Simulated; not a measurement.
# Sb6Yb8, PBE: a self-consistent calculation at fixed positions

Program: an electronic-structure code (development build), plane waves with its own PAW datasets. The cell is a crystal's, with a point defect. It was generated, and needn't be a real material.

## Input

Lengths are in Å, energies in eV and positions fractional. Keys for the starting density, mixing and convergence are left out.

```yaml
crystal:
  lattice:
    - [-4.68767, 4.724417, 4.653049]
    - [4.698842, -4.727102, 4.666906]
    - [4.630999, 4.670432, -4.655734]
  atoms:
    - { symbol: Sb, position: [0.23778, 0.625719, 0.342099] }
    - { symbol: Sb, position: [0.361196, 0.217402, 0.616453] }
    - { symbol: Sb, position: [0.732608, 0.871939, 0.098958] }
    - { symbol: Sb, position: [0.131412, 0.767497, 0.896864] }
    - { symbol: Yb, position: [0.592242, 0.374307, 0.239234] }
    - { symbol: Sb, position: [0.879618, 0.106261, 0.760001] }
    - { symbol: Yb, position: [0.139712, 0.135574, 0.147558] }
    - { symbol: Sb, position: [0.849651, 0.504379, 0.989132] }
    - { symbol: Yb, position: [0.465494, 0.974726, 0.317602] }
    - { symbol: Yb, position: [0.961806, 0.834302, 0.485852] }
    - { symbol: Yb, position: [0.345505, 0.48885, 0.991229] }
    - { symbol: Yb, position: [0.67169, 0.646351, 0.677687] }
    - { symbol: Yb, position: [0.01709, 0.37309, 0.494388] }
    - { symbol: Yb, position: [0.498409, 0.978631, 0.841303] }
kpoints:
  mp_grid: { grid: [3, 3, 3], shift: [0.0, 0.0, 0.5] }
magnetization:
  spin_polarized: false
scf:
  occupations: { method: fermi_dirac }
  lower_state_search: "off"
hamiltonian:
  pseudopotentials: { kind: paw }
  xc: pbe
basis:
  ecutwfc: 420
```

## Result

- Free energy: -149274.2639 eV per cell, -10662.4474 eV per atom (its zero depends on the PAW datasets)
- Energy extrapolated to zero smearing: -149273.9378 eV per cell
- Valence electrons: 282
- k-points at the start of the run: 14
- Spin: not polarised

Electrons near each atom are the smooth valence density's integral over a sphere (radii in Å: Sb 1.40, Yb 1.40). The spheres may overlap, only waves up to 11 Å⁻¹ are summed, and the values aren't ionic charges.

| Atom | Electrons |
|---|---|
| Sb 1 | 13.21 |
| Sb 2 | 13.19 |
| Sb 3 | 13.26 |
| Sb 4 | 13.26 |
| Yb 5 | 22.18 |
| Sb 6 | 13.20 |
| Yb 7 | 22.11 |
| Sb 8 | 12.98 |
| Yb 9 | 22.09 |
| Yb 10 | 22.04 |
| Yb 11 | 22.07 |
| Yb 12 | 22.07 |
| Yb 13 | 21.99 |
| Yb 14 | 22.05 |

Long-wave Fourier components of the smooth valence density, as its integral over the cell times exp(-iG·r), in electrons:

| h k l | d, Å | Re | Im |
|---|---|---|---|
| 1 -1 0 | 6.660 | 12.0 | -4.80 |
| 0 1 -1 | 6.618 | 17.9 | -3.87 |
| 1 0 0 | 6.614 | -9.74 | -5.80 |
| 0 1 0 | 6.601 | 4.31 | 4.83 |
| 1 0 -1 | 6.586 | -4.24 | -13.2 |
| 0 0 1 | 6.580 | 4.36 | -10.4 |
| 1 -1 1 | 4.697 | -4.61 | 13.8 |
| 1 -1 -1 | 4.665 | 14.5 | 6.11 |
| 1 1 -1 | 4.660 | 12.9 | 16.3 |
| 1 -2 1 | 3.844 | 19.6 | 0.26 |
| 2 -1 0 | 3.839 | 33.6 | 24.7 |
| 1 -2 0 | 3.831 | -24.5 | 3.56 |
| 2 -1 -1 | 3.824 | 4.93 | -9.49 |
| 0 2 -1 | 3.822 | 8.23 | -4.62 |

This state isn't known to be the ground state.
